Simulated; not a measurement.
# HgAs2O6, r2SCAN: a self-consistent calculation at fixed positions

Program: an electronic-structure code (development build), plane waves with its own PAW datasets. The cell matches entry 8101392 of the Crystallography Open Database, at 1.008 times its volume per atom.

## Input

Lengths are in Å, energies in eV and positions fractional. Keys for the starting density, mixing and convergence are left out.

```yaml
crystal:
  lattice:
    - [4.862509, 0.0, 0.0]
    - [-2.431254, 4.21106, 0.0]
    - [0.0, 0.0, 4.997952]
  atoms:
    - { symbol: Hg, position: [0.0, 0.0, 0.0] }
    - { symbol: As, position: [0.3333, 0.6667, 0.5] }
    - { symbol: As, position: [0.6667, 0.3333, 0.5] }
    - { symbol: O, position: [0.38, 0.0, 0.2955] }
    - { symbol: O, position: [0.0, 0.38, 0.2955] }
    - { symbol: O, position: [0.62, 0.62, 0.2955] }
    - { symbol: O, position: [0.0, 0.62, 0.7045] }
    - { symbol: O, position: [0.62, 0.0, 0.7045] }
    - { symbol: O, position: [0.38, 0.38, 0.7045] }
kpoints:
  mp_grid: { grid: [4, 4, 4], shift: [0.0, 0.0, 0.5] }
magnetization:
  spin_polarized: false
scf:
  occupations: { method: fermi_dirac, width: 0.0446 }
  lower_state_search: "off"
hamiltonian:
  pseudopotentials: { kind: paw }
  xc: r2scan
basis:
  ecutwfc: 500
```

## Result

- Free energy: -26963.1086 eV per cell, -2995.9010 eV per atom (its zero depends on the PAW datasets)
- Energy extrapolated to zero smearing: -26963.1086 eV per cell
- Valence electrons: 86
- k-points at the start of the run: 20
- Spin: not polarised

Electrons near each atom are the smooth valence density's integral over a sphere (radii in Å: Hg 1.40, As 1.40, O 0.95). The spheres may overlap, only waves up to 11 Å⁻¹ are summed, and the values aren't ionic charges.

| Atom | Electrons |
|---|---|
| Hg 1 | 18.36 |
| As 2 | 16.27 |
| As 3 | 16.27 |
| O 4 | 5.82 |
| O 5 | 5.82 |
| O 6 | 5.82 |
| O 7 | 5.82 |
| O 8 | 5.82 |
| O 9 | 5.82 |

Long-wave Fourier components of the smooth valence density, as its integral over the cell times exp(-iG·r), in electrons:

| h k l | d, Å | Re | Im |
|---|---|---|---|
| 0 0 1 | 4.998 | -17.4 | 0.00 |
| 0 1 0 | 4.211 | -0.97 | 0.00 |
| 1 0 0 | 4.211 | -0.97 | 0.00 |
| 1 -1 0 | 4.211 | -0.98 | 0.00 |
| 0 1 1 | 3.220 | 24.5 | 0.00 |
| 0 1 -1 | 3.220 | 24.5 | 0.00 |
| 1 0 1 | 3.220 | 24.5 | 0.00 |
| 1 0 -1 | 3.220 | 24.5 | 0.00 |
| 1 -1 1 | 3.220 | 24.5 | 0.00 |
| 1 -1 -1 | 3.220 | 24.5 | 0.00 |
| 0 0 2 | 2.499 | 8.36 | 0.00 |
| 1 1 0 | 2.431 | 16.5 | 0.00 |
| 1 -2 0 | 2.431 | 16.5 | 0.00 |
| 2 -1 0 | 2.431 | 16.5 | 0.00 |

This state isn't known to be the ground state.
